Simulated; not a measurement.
# CoBr2, r2SCAN: a self-consistent calculation at fixed positions

Program: an electronic-structure code (development build), plane waves with its own PAW datasets. The cell is a known structure type with other elements put in, at an estimated volume. It was generated, and needn't be a real material.

## Input

Lengths are in Å, energies in eV and positions fractional. Keys for the starting density, mixing and convergence are left out.

```yaml
crystal:
  lattice:
    - [1.910735, 3.309489, 0.0]
    - [-1.910735, 3.309489, 0.0]
    - [0.0, 0.0, 6.113286]
  atoms:
    - { symbol: Co, position: [0.0, 0.0, 0.0] }
    - { symbol: Br, position: [0.33333, 0.33334, 0.239] }
    - { symbol: Br, position: [0.66667, 0.66666, 0.761] }
kpoints:
  mp_grid: { grid: [5, 5, 3], shift: [0.0, 0.0, 0.0] }
magnetization:
  spin_polarized: false
scf:
  occupations: { method: fermi_dirac }
  lower_state_search: "off"
hamiltonian:
  pseudopotentials: { kind: paw }
  xc: r2scan
basis:
  ecutwfc: 500
```

## Result

- Free energy: -10717.6584 eV per cell, -3572.5528 eV per atom (its zero depends on the PAW datasets)
- Energy extrapolated to zero smearing: -10717.5669 eV per cell
- Valence electrons: 31
- k-points at the start of the run: 12
- Spin: not polarised

Electrons near each atom are the smooth valence density's integral over a sphere (radii in Å: Co 1.39, Br 1.40). The spheres may overlap, only waves up to 11 Å⁻¹ are summed, and the values aren't ionic charges.

| Atom | Electrons |
|---|---|
| Co 1 | 16.09 |
| Br 2 | 6.05 |
| Br 3 | 6.05 |

Long-wave Fourier components of the smooth valence density, as its integral over the cell times exp(-iG·r), in electrons:

| h k l | d, Å | Re | Im |
|---|---|---|---|
| 0 0 1 | 6.113 | 16.3 | 0.00 |
| 0 1 0 | 3.309 | 9.75 | 0.00 |
| 1 0 0 | 3.309 | 9.75 | 0.00 |
| 1 1 0 | 3.309 | 9.75 | 0.00 |
| 0 0 2 | 3.057 | 6.87 | 0.00 |
| 0 1 1 | 2.910 | 7.51 | 0.00 |
| 0 1 -1 | 2.910 | 16.7 | 0.00 |
| 1 0 1 | 2.910 | 7.51 | 0.00 |
| 1 0 -1 | 2.910 | 16.7 | 0.00 |
| 1 1 1 | 2.910 | 16.7 | 0.00 |
| 1 1 -1 | 2.910 | 7.51 | 0.00 |
| 0 1 2 | 2.245 | 11.5 | 0.00 |
| 0 1 -2 | 2.245 | 12.1 | 0.00 |
| 1 0 2 | 2.245 | 11.5 | 0.00 |

This state isn't known to be the ground state.
